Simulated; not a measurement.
# Ga2SiMn3Co3, PBE +U: a self-consistent calculation at fixed positions

Program: an electronic-structure code (development build), plane waves with its own PAW datasets. The cell is a known structure type with other elements put in, at an estimated volume. It was generated, and needn't be a real material.

## Input

Lengths are in Å, energies in eV and positions fractional. Keys for the starting density, mixing and convergence are left out.

```yaml
crystal:
  lattice:
    - [6.32614, 0.0, 0.0]
    - [-3.16307, 5.478602, 0.0]
    - [0.0, 0.0, 3.862141]
  atoms:
    - { symbol: Ga, position: [0.3333, 0.6667, 0.0] }
    - { symbol: Ga, position: [0.6667, 0.3333, 0.0] }
    - { symbol: Si, position: [0.0, 0.0, 0.5] }
    - { symbol: Mn, position: [0.257, 0.0, 0.0] }
    - { symbol: Mn, position: [0.743, 0.743, 0.0] }
    - { symbol: Mn, position: [0.0, 0.257, 0.0] }
    - { symbol: Co, position: [0.563, 0.0, 0.5] }
    - { symbol: Co, position: [0.437, 0.437, 0.5] }
    - { symbol: Co, position: [0.0, 0.563, 0.5] }
kpoints:
  mp_grid: { grid: [4, 4, 5], shift: [0.0, 0.0, 0.5] }
magnetization:
  spin_polarized: false
scf:
  occupations: { method: fermi_dirac, width: 0.0304 }
  lower_state_search: "off"
hamiltonian:
  pseudopotentials: { kind: paw }
  xc: pbe
  hubbard:
    projectors: all-electron-ortho-atomic
    sites: [{ species: Co, l: d, u_eff: 1.32 }]
basis:
  ecutwfc: 420
```

## Result

- Free energy: -35268.7419 eV per cell, -3918.7491 eV per atom (its zero depends on the PAW datasets)
- Energy extrapolated to zero smearing: -35268.7058 eV per cell
- Valence electrons: 126
- k-points at the start of the run: 21
- Spin: not polarised

Electrons near each atom are the smooth valence density's integral over a sphere (radii in Å: Ga 1.40, Si 1.40, Mn 1.40, Co 1.39). The spheres may overlap, only waves up to 11 Å⁻¹ are summed, and the values aren't ionic charges.

| Atom | Electrons |
|---|---|
| Ga 1 | 12.36 |
| Ga 2 | 12.36 |
| Si 3 | 3.38 |
| Mn 4 | 14.49 |
| Mn 5 | 14.49 |
| Mn 6 | 14.49 |
| Co 7 | 16.32 |
| Co 8 | 16.32 |
| Co 9 | 16.32 |

Eigenvalues of the Hubbard occupation matrices (for one spin):

- Co 7 3d: 0.73 0.77 0.78 0.82 0.87
- Co 8 3d: 0.73 0.77 0.78 0.82 0.87
- Co 9 3d: 0.73 0.77 0.78 0.82 0.87

Long-wave Fourier components of the smooth valence density, as its integral over the cell times exp(-iG·r), in electrons:

| h k l | d, Å | Re | Im |
|---|---|---|---|
| 0 1 0 | 5.479 | -9.60 | 0.00 |
| 1 0 0 | 5.479 | -9.60 | 0.00 |
| 1 -1 0 | 5.479 | -9.62 | 0.00 |
| 0 0 1 | 3.862 | 12.1 | 0.00 |
| 1 1 0 | 3.163 | -6.54 | -3.21 |
| 1 -2 0 | 3.163 | -6.54 | -3.21 |
| 2 -1 0 | 3.163 | -6.54 | 3.21 |
| 0 1 1 | 3.157 | 10.1 | 0.00 |
| 0 1 -1 | 3.157 | 10.1 | 0.00 |
| 1 0 1 | 3.157 | 10.1 | 0.00 |
| 1 0 -1 | 3.157 | 10.1 | 0.00 |
| 1 -1 1 | 3.157 | 10.1 | 0.00 |
| 1 -1 -1 | 3.157 | 10.1 | 0.00 |
| 0 2 0 | 2.739 | 11.3 | 0.00 |

This state isn't known to be the ground state.
